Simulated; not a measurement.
# Mo2Bi8O2, PBE with spin-orbit coupling: a self-consistent calculation at fixed positions

Program: an electronic-structure code (development build), plane waves with its own PAW datasets. The cell is a known structure type with other elements put in, at an estimated volume. It was generated, and needn't be a real material.

## Input

Lengths are in Å, energies in eV and positions fractional. Keys for the starting density, mixing and convergence are left out.

```yaml
crystal:
  lattice:
    - [6.699156, 0.0, 0.0]
    - [-0.381279, 7.740433, 0.0]
    - [-2.236436, -1.894678, 7.055983]
  atoms:
    - { symbol: Mo, position: [0.08, 0.267, 0.202] }
    - { symbol: Mo, position: [0.92, 0.733, 0.798] }
    - { symbol: Bi, position: [0.835, 0.108, 0.328] }
    - { symbol: Bi, position: [0.165, 0.892, 0.672] }
    - { symbol: Bi, position: [0.814, 0.137, 0.88] }
    - { symbol: Bi, position: [0.186, 0.863, 0.12] }
    - { symbol: Bi, position: [0.364, 0.277, 0.515] }
    - { symbol: Bi, position: [0.636, 0.723, 0.485] }
    - { symbol: Bi, position: [0.345, 0.313, 0.065] }
    - { symbol: Bi, position: [0.655, 0.687, 0.935] }
    - { symbol: O, position: [0.999, 0.488, 0.262] }
    - { symbol: O, position: [0.001, 0.512, 0.738] }
kpoints:
  mp_grid: { grid: [3, 3, 3], shift: [0.5, 0.0, 0.5] }
magnetization:
  noncollinear: true
  spin_orbit: true
scf:
  occupations: { method: fermi_dirac }
hamiltonian:
  pseudopotentials: { kind: paw_fr }
  xc: pbe
basis:
  ecutwfc: 420
```

## Result

- Free energy: -110546.9040 eV per cell, -9212.2420 eV per atom (its zero depends on the PAW datasets)
- Energy extrapolated to zero smearing: -110546.7721 eV per cell
- Valence electrons: 160
- k-points at the start of the run: 14
- Spin: spinor wavefunctions, with every site's spin moment under 0.01 μB

Electrons near each atom are the smooth valence density's integral over a sphere (radii in Å: Mo 1.40, Bi 1.40, O 0.95). The spheres may overlap, only waves up to 11 Å⁻¹ are summed, and the values aren't ionic charges.

| Atom | Electrons |
|---|---|
| Mo 1 | 13.57 |
| Mo 2 | 13.57 |
| Bi 3 | 12.91 |
| Bi 4 | 12.91 |
| Bi 5 | 12.94 |
| Bi 6 | 12.94 |
| Bi 7 | 12.88 |
| Bi 8 | 12.88 |
| Bi 9 | 13.03 |
| Bi 10 | 13.03 |
| O 11 | 5.56 |
| O 12 | 5.56 |

Long-wave Fourier components of the smooth valence density, as its integral over the cell times exp(-iG·r), in electrons:

| h k l | d, Å | Re | Im |
|---|---|---|---|
| 0 1 0 | 7.476 | 9.08 | 0.00 |
| 0 0 1 | 7.056 | 11.2 | 0.00 |
| 1 0 0 | 6.354 | 24.4 | 0.00 |
| 0 1 -1 | 5.961 | 29.1 | 0.00 |
| 1 0 -1 | 5.691 | 23.5 | 0.00 |
| 1 -1 0 | 5.175 | 27.0 | 0.00 |
| 1 1 -1 | 4.753 | 15.5 | 0.00 |
| 0 1 1 | 4.573 | -29.3 | 0.00 |
| 1 1 0 | 4.565 | -7.18 | 0.00 |
| 1 -1 -1 | 4.332 | -24.9 | 0.00 |
| 1 0 1 | 4.123 | -3.69 | 0.00 |
| 1 -1 1 | 4.030 | 21.8 | 0.00 |
| 0 2 0 | 3.738 | -39.1 | 0.00 |
| 0 2 -1 | 3.727 | -11.0 | 0.00 |

This state isn't known to be the ground state.
